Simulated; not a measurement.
# O2N4H8C2, r2SCAN: a self-consistent calculation at fixed positions

Program: an electronic-structure code (development build), plane waves with its own PAW datasets. The cell matches entry 1566514 of the Crystallography Open Database, at 1.017 times its volume per atom.

## Input

Lengths are in Å, energies in eV and positions fractional. Keys for the starting density, mixing and convergence are left out.

```yaml
crystal:
  lattice:
    - [5.60928666, 0.0, 0.0]
    - [0.0, 5.60928666, 0.0]
    - [0.0, 0.0, 4.71228348]
  atoms:
    - { symbol: O, position: [0.0, 0.5, 0.59624] }
    - { symbol: O, position: [0.5, 0.0, 0.40376] }
    - { symbol: "N", position: [0.14477, 0.64477, 0.17852] }
    - { symbol: "N", position: [0.64477, 0.85523, 0.82148] }
    - { symbol: "N", position: [0.85523, 0.35523, 0.17852] }
    - { symbol: "N", position: [0.35523, 0.14477, 0.82148] }
    - { symbol: H, position: [0.2547, 0.7547, 0.2852] }
    - { symbol: H, position: [0.7547, 0.7453, 0.7148] }
    - { symbol: H, position: [0.7453, 0.2453, 0.2852] }
    - { symbol: H, position: [0.2453, 0.2547, 0.7148] }
    - { symbol: H, position: [0.1427, 0.6427, 0.9649] }
    - { symbol: H, position: [0.6427, 0.8573, 0.0351] }
    - { symbol: H, position: [0.8573, 0.3573, 0.9649] }
    - { symbol: H, position: [0.3573, 0.1427, 0.0351] }
    - { symbol: C, position: [0.0, 0.5, 0.32825] }
    - { symbol: C, position: [0.5, 0.0, 0.67175] }
kpoints:
  mp_grid: { grid: [3, 3, 4], shift: [0.0, 0.0, 0.0] }
magnetization:
  spin_polarized: false
scf:
  occupations: { method: cold, width: 0.0558 }
  lower_state_search: "off"
hamiltonian:
  pseudopotentials: { kind: paw }
  xc: r2scan
basis:
  ecutwfc: 500
```

## Result

- Free energy: -3310.8492 eV per cell, -206.9281 eV per atom (its zero depends on the PAW datasets)
- Energy extrapolated to zero smearing: -3310.8492 eV per cell
- Valence electrons: 48
- k-points at the start of the run: 9
- Spin: not polarised

Electrons near each atom are the smooth valence density's integral over a sphere (radii in Å: O 0.95, N 1.02, H 0.66, C 1.06). The spheres may overlap, only waves up to 11 Å⁻¹ are summed, and the values aren't ionic charges.

| Atom | Electrons |
|---|---|
| O 1 | 5.99 |
| O 2 | 5.99 |
| N 3 | 5.66 |
| N 4 | 5.66 |
| N 5 | 5.66 |
| N 6 | 5.66 |
| H 7 | 0.96 |
| H 8 | 0.96 |
| H 9 | 0.96 |
| H 10 | 0.96 |
| H 11 | 0.96 |
| H 12 | 0.96 |
| H 13 | 0.96 |
| H 14 | 0.96 |
| C 15 | 5.56 |
| C 16 | 5.56 |

Long-wave Fourier components of the smooth valence density, as its integral over the cell times exp(-iG·r), in electrons:

| h k l | d, Å | Re | Im |
|---|---|---|---|
| 0 0 1 | 4.712 | -1.84 | 0.00 |
| 1 1 0 | 3.966 | -22.6 | 0.00 |
| 1 -1 0 | 3.966 | -22.6 | 0.00 |
| 0 1 1 | 3.608 | 0.00 | 6.92 |
| 0 1 -1 | 3.608 | 0.00 | -6.92 |
| 1 0 1 | 3.608 | 0.00 | -6.92 |
| 1 0 -1 | 3.608 | 0.00 | 6.92 |
| 1 1 1 | 3.034 | 6.37 | -9.75 |
| 1 1 -1 | 3.034 | 6.37 | 9.75 |
| 1 -1 1 | 3.034 | 6.37 | 9.75 |
| 1 -1 -1 | 3.034 | 6.37 | -9.75 |
| 0 2 0 | 2.805 | 6.73 | 0.00 |
| 2 0 0 | 2.805 | 6.73 | 0.00 |
| 1 2 0 | 2.509 | -10.4 | 0.00 |

This state isn't known to be the ground state.
